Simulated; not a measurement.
# Tl2K2O2, r2SCAN: a self-consistent calculation at fixed positions

Program: an electronic-structure code (development build), plane waves with its own PAW datasets. The cell is strained, with displaced atoms. It was generated, and needn't be a real material.

## Input

Lengths are in Å, energies in eV and positions fractional. Keys for the starting density, mixing and convergence are left out.

```yaml
crystal:
  lattice:
    - [0.003552, 3.530908, 0.021991]
    - [6.512935, -1.759141, 0.087243]
    - [1.715424, -0.034852, -6.113222]
  atoms:
    - { symbol: Tl, position: [0.377699, 0.690726, 0.865691] }
    - { symbol: Tl, position: [0.60497, 0.279575, 0.178612] }
    - { symbol: K, position: [0.122024, 0.231278, 0.676656] }
    - { symbol: K, position: [0.84806, 0.763919, 0.347025] }
    - { symbol: O, position: [0.742776, 0.508091, 0.768522] }
    - { symbol: O, position: [0.268768, 0.49903, 0.252182] }
kpoints:
  mp_grid: { grid: [5, 3, 3], shift: [0.5, 0.5, 0.5] }
magnetization:
  spin_polarized: false
scf:
  occupations: { method: fermi_dirac, width: 0.0258 }
  lower_state_search: "off"
hamiltonian:
  pseudopotentials: { kind: paw }
  xc: r2scan
basis:
  ecutwfc: 500
```

## Result

- Free energy: -27140.2276 eV per cell, -4523.3713 eV per atom (its zero depends on the PAW datasets)
- Energy extrapolated to zero smearing: -27140.2276 eV per cell
- Valence electrons: 56
- k-points at the start of the run: 23
- Spin: not polarised

Electrons near each atom are the smooth valence density's integral over a sphere (radii in Å: Tl 1.40, K 1.40, O 0.95). The spheres may overlap, only waves up to 11 Å⁻¹ are summed, and the values aren't ionic charges.

| Atom | Electrons |
|---|---|
| Tl 1 | 11.34 |
| Tl 2 | 11.28 |
| K 3 | 7.86 |
| K 4 | 7.88 |
| O 5 | 5.60 |
| O 6 | 5.59 |

Long-wave Fourier components of the smooth valence density, as the integral over the cell of the density times exp(-iG·r), in electrons:

| h k l | d, Å | Re | Im |
|---|---|---|---|
| 0 1 0 | 6.299 | -16.0 | -0.21 |
| 0 0 1 | 6.138 | 4.94 | -1.11 |
| 0 1 1 | 5.095 | -8.86 | 0.32 |
| 0 1 -1 | 3.923 | -0.02 | 1.66 |
| 1 0 0 | 3.404 | -5.47 | 0.08 |
| 1 -1 0 | 3.395 | 3.44 | 0.97 |
| 0 2 0 | 3.150 | -13.1 | -2.99 |
| 0 2 1 | 3.148 | 7.18 | -0.45 |
| 0 1 2 | 3.087 | -11.5 | 1.98 |
| 1 -1 -1 | 3.078 | -1.21 | 0.39 |
| 0 0 2 | 3.069 | -19.5 | 3.49 |
| 1 0 1 | 3.052 | -4.19 | 0.83 |
| 1 0 -1 | 2.907 | -13.4 | -3.83 |
| 1 -1 1 | 2.874 | -13.0 | 1.57 |

This state isn't known to be the ground state.
